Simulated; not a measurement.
# GdInRu2, PBE: a self-consistent calculation at fixed positions

Program: an electronic-structure code (development build), plane waves with its own PAW datasets. The cell is a known structure type with other elements put in, then strained and with its atoms displaced. It was generated, and needn't be a real material.

## Input

Lengths are in Å, energies in eV and positions fractional. Keys for the starting density, mixing and convergence are left out.

```yaml
crystal:
  lattice:
    - [-0.11544, 3.277028, 3.386234]
    - [3.2548, -0.128513, 3.399307]
    - [3.331646, 3.366948, -0.20536]
  atoms:
    - { symbol: Gd, position: [0.475603, 0.595606, 0.4405] }
    - { symbol: In, position: [0.951194, 0.9836, 0.970445] }
    - { symbol: Ru, position: [0.189773, 0.34589, 0.233379] }
    - { symbol: Ru, position: [0.759171, 0.764833, 0.794928] }
kpoints:
  mp_grid: { grid: [5, 5, 5], shift: [0.5, 0.5, 0.0] }
magnetization:
  spin_polarized: false
scf:
  occupations: { method: fermi_dirac }
  lower_state_search: "off"
hamiltonian:
  pseudopotentials: { kind: paw }
  xc: pbe
basis:
  ecutwfc: 420
```

## Result

- Free energy: -26678.4144 eV per cell, -6669.6036 eV per atom (its zero depends on the PAW datasets)
- Energy extrapolated to zero smearing: -26678.0427 eV per cell
- Valence electrons: 63
- k-points at the start of the run: 63
- Spin: not polarised

Electrons near each atom are the smooth valence density's integral over a sphere (radii in Å: Gd 1.40, In 1.40, Ru 1.40). The spheres may overlap, only waves up to 11 Å⁻¹ are summed, and the values aren't ionic charges.

| Atom | Electrons |
|---|---|
| Gd 1 | 16.09 |
| In 2 | 11.93 |
| Ru 3 | 15.03 |
| Ru 4 | 15.27 |

Long-wave Fourier components of the smooth valence density, as its integral over the cell times exp(-iG·r), in electrons:

| h k l | d, Å | Re | Im |
|---|---|---|---|
| 0 0 1 | 4.074 | 1.76 | -3.46 |
| 0 1 0 | 3.957 | -7.03 | 10.3 |
| 1 0 0 | 3.940 | 1.24 | 1.67 |
| 1 1 1 | 3.765 | -8.52 | 6.93 |
| 1 1 0 | 3.486 | -3.01 | 2.40 |
| 1 0 1 | 3.381 | -2.21 | 8.43 |
| 0 1 1 | 3.347 | -0.05 | 8.82 |
| 0 1 -1 | 2.508 | 25.1 | -11.5 |
| 1 0 -1 | 2.486 | 30.0 | 2.75 |
| 1 -1 0 | 2.396 | 23.7 | 13.5 |
| 1 1 2 | 2.362 | 25.0 | 1.55 |
| 2 1 1 | 2.353 | 25.3 | 3.59 |
| 1 2 1 | 2.349 | 22.6 | -9.95 |
| 1 1 -1 | 2.159 | -2.83 | 6.82 |

This state isn't known to be the ground state.
